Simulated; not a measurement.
# Cu10Gd2, PBE +U: a self-consistent calculation at fixed positions

Program: an electronic-structure code (development build), plane waves with its own PAW datasets. The cell matches entry 1524015 of the Crystallography Open Database, at 1.015 times its volume per atom.

## Input

Lengths are in Å, energies in eV and positions fractional. Keys for the starting density, mixing and convergence are left out.

```yaml
crystal:
  lattice:
    - [2.51759184, 4.36059972, 0.0]
    - [-2.51759184, 4.36059972, 4.14070993]
    - [5.03518367, 0.0, 4.14070993]
  atoms:
    - { symbol: Cu, position: [0.0, 0.0, 0.5] }
    - { symbol: Cu, position: [0.5, 0.5, 0.0] }
    - { symbol: Cu, position: [0.25, 0.25, 0.25] }
    - { symbol: Cu, position: [0.75, 0.75, 0.75] }
    - { symbol: Cu, position: [0.0, 0.5, 0.0] }
    - { symbol: Cu, position: [0.5, 0.0, 0.5] }
    - { symbol: Cu, position: [0.0, 0.6667, 0.3333] }
    - { symbol: Cu, position: [0.5, 0.1667, 0.8333] }
    - { symbol: Cu, position: [0.49995, 0.83335, 0.16665] }
    - { symbol: Cu, position: [0.99995, 0.33335, 0.66665] }
    - { symbol: Gd, position: [0.0, 0.0, 0.0] }
    - { symbol: Gd, position: [0.5, 0.5, 0.5] }
kpoints:
  mp_grid: { grid: [4, 3, 3], shift: [0.0, 0.0, 0.0] }
magnetization:
  spin_polarized: true
scf:
  occupations: { method: cold, width: 0.1715 }
hamiltonian:
  pseudopotentials: { kind: paw }
  xc: pbe
  hubbard:
    projectors: all-electron-ortho-atomic
    sites:
      - { species: Cu, l: d, u_eff: 5.12 }
      - { species: Gd, l: f, u_eff: 4.52 }
basis:
  ecutwfc: 420
```

## Result

- Free energy: -84912.9971 eV per cell, -7076.0831 eV per atom (its zero depends on the PAW datasets)
- Energy extrapolated to zero smearing: -84912.9942 eV per cell
- Valence electrons: 226
- k-points at the start of the run: 19
- Spin: collinear

Electrons near each atom are the smooth valence density's integral over a sphere (radii in Å: Cu 1.40, Gd 1.40). The spheres may overlap, only waves up to 11 Å⁻¹ are summed, and the values aren't ionic charges. The spin moments are the program's own, from other spheres that don't overlap.

| Atom | Electrons | Spin moment, μB |
|---|---|---|
| Cu 1 | 18.81 | 0.03 |
| Cu 2 | 18.81 | 0.03 |
| Cu 3 | 18.81 | 0.02 |
| Cu 4 | 18.81 | 0.02 |
| Cu 5 | 18.81 | 0.03 |
| Cu 6 | 18.81 | 0.03 |
| Cu 7 | 18.79 | 0.02 |
| Cu 8 | 18.79 | 0.02 |
| Cu 9 | 18.79 | 0.02 |
| Cu 10 | 18.79 | 0.02 |
| Gd 11 | 15.73 | 7.12 |
| Gd 12 | 15.73 | 7.12 |

Long-wave Fourier components of the smooth valence density, as its integral over the cell times exp(-iG·r), in electrons:

| h k l | d, Å | Re | Im |
|---|---|---|---|
| 1 1 0 | 4.361 | -39.9 | 0.00 |
| 1 0 1 | 4.361 | -39.9 | -0.01 |
| 0 1 -1 | 4.361 | -39.9 | 0.01 |
| 0 1 1 | 4.141 | -6.77 | 0.00 |
| 1 2 1 | 3.003 | 20.7 | 0.00 |
| 1 0 -1 | 3.003 | 20.7 | 0.00 |
| 1 1 2 | 3.003 | 20.7 | -0.01 |
| 1 -1 0 | 3.003 | 20.7 | -0.01 |
| 0 0 2 | 3.003 | 20.7 | -0.01 |
| 0 2 0 | 3.003 | 20.7 | 0.01 |
| 2 1 1 | 2.518 | 44.0 | 0.02 |
| 1 2 -1 | 2.518 | 44.1 | -0.02 |
| 1 -1 2 | 2.518 | 44.1 | 0.03 |
| 2 2 0 | 2.180 | 63.3 | 0.00 |

This state isn't known to be the ground state.
